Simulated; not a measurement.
# Mn3IrN, PBE: a self-consistent calculation at fixed positions

Program: an electronic-structure code (development build), plane waves with its own PAW datasets. The cell is a crystal's, with a point defect. It was generated, and needn't be a real material.

## Input

Lengths are in Å, energies in eV and positions fractional. Keys for the starting density, mixing and convergence are left out.

```yaml
crystal:
  lattice:
    - [3.992943, -0.031978, -0.00754]
    - [-0.031978, 3.9383, -0.029941]
    - [-0.00754, -0.029941, 3.971368]
  atoms:
    - { symbol: Mn, position: [0.991924, 0.991699, 0.969982] }
    - { symbol: Mn, position: [0.992539, 0.493641, 0.4885] }
    - { symbol: Mn, position: [0.526298, 0.996657, 0.500289] }
    - { symbol: Ir, position: [0.475087, 0.484335, 0.977694] }
    - { symbol: "N", position: [0.502072, 0.510315, 0.514076] }
kpoints:
  mp_grid: { grid: [5, 5, 5], shift: [0.5, 0.0, 0.5] }
magnetization:
  spin_polarized: false
scf:
  occupations: { method: fermi_dirac }
  lower_state_search: "off"
hamiltonian:
  pseudopotentials: { kind: paw }
  xc: pbe
basis:
  ecutwfc: 420
```

## Result

- Free energy: -24013.9344 eV per cell, -4802.7869 eV per atom (its zero depends on the PAW datasets)
- Energy extrapolated to zero smearing: -24013.7757 eV per cell
- Valence electrons: 67
- k-points at the start of the run: 63
- Spin: not polarised

Electrons near each atom are the smooth valence density's integral over a sphere (radii in Å: Mn 1.40, Ir 1.40, N 1.02). The spheres may overlap, only waves up to 11 Å⁻¹ are summed, and the values aren't ionic charges.

| Atom | Electrons |
|---|---|
| Mn 1 | 14.34 |
| Mn 2 | 14.83 |
| Mn 3 | 14.92 |
| Ir 4 | 16.30 |
| N 5 | 5.27 |

Long-wave Fourier components of the smooth valence density, as its integral over the cell times exp(-iG·r), in electrons:

| h k l | d, Å | Re | Im |
|---|---|---|---|
| 1 0 0 | 3.993 | -3.89 | 1.29 |
| 0 0 1 | 3.971 | -3.81 | 3.50 |
| 0 1 0 | 3.938 | -4.05 | -0.56 |
| 1 -1 0 | 2.826 | 2.51 | 2.50 |
| 1 0 -1 | 2.821 | 3.51 | -2.67 |
| 0 1 -1 | 2.817 | 3.66 | -1.46 |
| 1 0 1 | 2.810 | 3.79 | -3.56 |
| 1 1 0 | 2.781 | 2.04 | 3.65 |
| 0 1 1 | 2.775 | 3.64 | 0.61 |
| 1 -1 1 | 2.312 | 29.8 | 2.19 |
| 1 -1 -1 | 2.294 | 29.7 | -4.68 |
| 1 1 -1 | 2.293 | 29.8 | -1.03 |
| 1 1 1 | 2.264 | 28.5 | 5.65 |
| 2 0 0 | 1.996 | 29.2 | 0.72 |

This state isn't known to be the ground state.
